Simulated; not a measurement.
# NdGe2Co2, r2SCAN: a self-consistent calculation at fixed positions

Program: an electronic-structure code (development build), plane waves with its own PAW datasets. The cell is a known structure type with other elements put in, at an estimated volume. It was generated, and needn't be a real material.

## Input

Lengths are in Å, energies in eV and positions fractional. Keys for the starting density, mixing and convergence are left out.

```yaml
crystal:
  lattice:
    - [0.0, 3.971275, 0.0]
    - [3.971275, 0.0, 0.0]
    - [1.985638, 1.985638, -5.042691]
  atoms:
    - { symbol: Nd, position: [0.0, 0.0, 0.0] }
    - { symbol: Ge, position: [0.3725, 0.3725, 0.255] }
    - { symbol: Ge, position: [0.6275, 0.6275, 0.745] }
    - { symbol: Co, position: [0.75, 0.25, 0.5] }
    - { symbol: Co, position: [0.25, 0.75, 0.5] }
kpoints:
  mp_grid: { grid: [5, 5, 4], shift: [0.0, 0.0, 0.5] }
magnetization:
  spin_polarized: false
scf:
  occupations: { method: fermi_dirac }
  lower_state_search: standard
hamiltonian:
  pseudopotentials: { kind: paw }
  xc: r2scan
basis:
  ecutwfc: 500
```

## Result

- Free energy: -26213.9907 eV per cell, -5242.7981 eV per atom (its zero depends on the PAW datasets)
- Energy extrapolated to zero smearing: -26213.8085 eV per cell
- Valence electrons: 76
- k-points at the start of the run: 50 (the crystal's symmetry wasn't imposed)
- Spin: not polarised

Electrons near each atom are the smooth valence density's integral over a sphere (radii in Å: Nd 1.40, Ge 1.40, Co 1.39). The spheres may overlap, only waves up to 11 Å⁻¹ are summed, and the values aren't ionic charges.

| Atom | Electrons |
|---|---|
| Nd 1 | 11.57 |
| Ge 2 | 13.47 |
| Ge 3 | 13.47 |
| Co 4 | 16.95 |
| Co 5 | 16.95 |

Long-wave Fourier components of the smooth valence density, as its integral over the cell times exp(-iG·r), in electrons:

| h k l | d, Å | Re | Im |
|---|---|---|---|
| 0 0 1 | 5.043 | -20.8 | 0.00 |
| 0 1 1 | 3.695 | -6.80 | 0.00 |
| 1 0 1 | 3.695 | -6.80 | 0.00 |
| 0 1 0 | 3.695 | -6.80 | 0.00 |
| 1 0 0 | 3.695 | -6.80 | 0.00 |
| 1 -1 0 | 2.808 | 0.12 | 0.00 |
| 1 1 1 | 2.808 | 0.12 | 0.00 |
| 0 1 2 | 2.566 | 18.2 | 0.00 |
| 1 0 2 | 2.566 | 18.2 | 0.00 |
| 0 1 -1 | 2.566 | 18.2 | 0.00 |
| 1 0 -1 | 2.566 | 18.2 | 0.00 |
| 0 0 2 | 2.521 | 10.3 | 0.00 |
| 1 1 2 | 2.453 | 26.7 | 0.00 |
| 1 -1 1 | 2.453 | 26.7 | 0.00 |

This state isn't known to be the ground state.
